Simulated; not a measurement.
# Sn3Yb, PBE +U: a self-consistent calculation at fixed positions

Program: an electronic-structure code (development build), plane waves with its own PAW datasets. The cell is a slab in vacuum. It was generated, and needn't be a real material.

## Input

Lengths are in Å, energies in eV and positions fractional. Keys for the starting density, mixing and convergence are left out.

```yaml
crystal:
  lattice:
    - [4.653357, 0.0, 0.0]
    - [0.04741, -4.650242, 0.0]
    - [0.0, 0.0, 17.242089]
  atoms:
    - { symbol: Sn, position: [0.987945, 0.445028, 0.205646] }
    - { symbol: Sn, position: [0.476831, 0.511371, 0.070167] }
    - { symbol: Sn, position: [0.509404, 0.961204, 0.196971] }
    - { symbol: Yb, position: [0.973521, 0.016095, 0.070045] }
kpoints:
  mp_grid: { grid: [4, 4, 1], shift: [0.5, 0.5, 0.0] }
magnetization:
  spin_polarized: false
scf:
  occupations: { method: fermi_dirac, width: 0.011 }
hamiltonian:
  pseudopotentials: { kind: paw }
  xc: pbe
  hubbard:
    sites: [{ species: Yb, l: f, u_eff: 2.5 }]
    projectors: all-electron-ortho-atomic
basis:
  ecutwfc: 420
```

## Result

- Free energy: -31867.4332 eV per cell, -7966.8583 eV per atom (its zero depends on the PAW datasets)
- Energy extrapolated to zero smearing: -31867.4332 eV per cell
- Valence electrons: 66
- k-points at the start of the run: 8
- Spin: not polarised

Electrons near each atom are the smooth valence density's integral over a sphere (radii in Å: Sn 1.40, Yb 1.40). The spheres may overlap, only waves up to 11 Å⁻¹ are summed, and the values aren't ionic charges.

| Atom | Electrons |
|---|---|
| Sn 1 | 12.14 |
| Sn 2 | 12.23 |
| Sn 3 | 12.18 |
| Yb 4 | 22.08 |

Eigenvalues of the Hubbard occupation matrices (for one spin):

- Yb 4 4f: 0.98 0.98 0.99 0.99 1.00 1.00 1.00

Long-wave Fourier components of the smooth valence density, as its integral over the cell times exp(-iG·r), in electrons:

| h k l | d, Å | Re | Im |
|---|---|---|---|
| 0 0 1 | 17.242 | 42.0 | -42.1 |
| 0 0 2 | 8.621 | 1.48 | -42.3 |
| 0 0 3 | 5.747 | -10.5 | -17.8 |
| 1 0 0 | 4.653 | 8.83 | 3.17 |
| 0 1 0 | 4.650 | 9.30 | -2.28 |
| 1 0 1 | 4.492 | 9.47 | -2.05 |
| 1 0 -1 | 4.492 | 5.27 | 5.99 |
| 0 1 1 | 4.490 | 7.10 | -5.34 |
| 0 1 -1 | 4.490 | 10.2 | 2.79 |
| 0 0 4 | 4.311 | 1.22 | -10.0 |
| 1 0 2 | 4.095 | 6.90 | -5.98 |
| 1 0 -2 | 4.095 | 2.70 | 5.87 |
| 0 1 2 | 4.093 | 4.57 | -7.75 |
| 0 1 -2 | 4.093 | 7.09 | 8.15 |

This state isn't known to be the ground state.
